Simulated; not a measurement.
# Cu2Zn6, LDA: a self-consistent calculation at fixed positions

Program: an electronic-structure code (development build), plane waves with its own PAW datasets. The cell is a known structure type with other elements put in, at an estimated volume. It was generated, and needn't be a real material.

## Input

Lengths are in Å, energies in eV and positions fractional. Keys for the starting density, mixing and convergence are left out.

```yaml
crystal:
  lattice:
    - [0.0, 3.723743, 0.0]
    - [3.723743, 0.0, 0.0]
    - [1.861872, 1.861872, -7.682184]
  atoms:
    - { symbol: Cu, position: [0.11755, 0.11755, 0.7649], spin: 1, spin_axis: [0.20615, 0.78563, -0.58335] }
    - { symbol: Cu, position: [0.88245, 0.88245, 0.2351], spin: 1, spin_axis: [0.84918, 0.50784, -0.1449] }
    - { symbol: Zn, position: [0.5, 0.0, 0.0] }
    - { symbol: Zn, position: [0.0, 0.5, 0.0] }
    - { symbol: Zn, position: [0.75, 0.25, 0.5] }
    - { symbol: Zn, position: [0.25, 0.75, 0.5] }
    - { symbol: Zn, position: [0.62872, 0.62872, 0.74256] }
    - { symbol: Zn, position: [0.37128, 0.37128, 0.25744] }
kpoints:
  mp_grid: { grid: [5, 5, 3], shift: [0.5, 0.5, 0.5] }
magnetization:
  noncollinear: true
  spin_orbit: false
scf:
  occupations: { method: fermi_dirac }
hamiltonian:
  pseudopotentials: { kind: paw }
  xc: lda
basis:
  ecutwfc: 420
```

## Result

- Free energy: -32589.2076 eV per cell, -4073.6509 eV per atom (its zero depends on the PAW datasets)
- Energy extrapolated to zero smearing: -32589.1682 eV per cell
- Valence electrons: 110
- k-points at the start of the run: 24
- Spin: spinor wavefunctions, with every site's spin moment under 0.01 μB

Electrons near each atom are the smooth valence density's integral over a sphere (radii in Å: Cu 1.40, Zn 1.40). The spheres may overlap, only waves up to 11 Å⁻¹ are summed, and the values aren't ionic charges.

| Atom | Electrons |
|---|---|
| Cu 1 | 18.72 |
| Cu 2 | 18.72 |
| Zn 3 | 11.59 |
| Zn 4 | 11.59 |
| Zn 5 | 11.53 |
| Zn 6 | 11.53 |
| Zn 7 | 11.54 |
| Zn 8 | 11.54 |

Long-wave Fourier components of the smooth valence density, as the integral over the cell of the density times exp(-iG·r), in electrons:

| h k l | d, Å | Re | Im |
|---|---|---|---|
| 0 0 1 | 7.682 | 2.34 | 0.00 |
| 0 0 2 | 3.841 | -12.4 | 0.00 |
| 0 1 0 | 3.619 | 10.4 | 0.00 |
| 0 1 1 | 3.619 | 10.4 | 0.00 |
| 1 0 0 | 3.619 | 10.4 | 0.00 |
| 1 0 1 | 3.619 | 10.4 | 0.00 |
| 0 1 -1 | 3.012 | -4.76 | 0.00 |
| 1 0 -1 | 3.012 | -4.76 | 0.00 |
| 0 1 2 | 3.012 | -4.76 | 0.00 |
| 1 0 2 | 3.012 | -4.76 | 0.00 |
| 1 1 1 | 2.633 | 11.7 | 0.00 |
| 1 -1 0 | 2.633 | 11.7 | 0.00 |
| 0 0 3 | 2.561 | -5.32 | 0.00 |
| 1 1 0 | 2.491 | 1.77 | 0.00 |

This state isn't known to be the ground state.
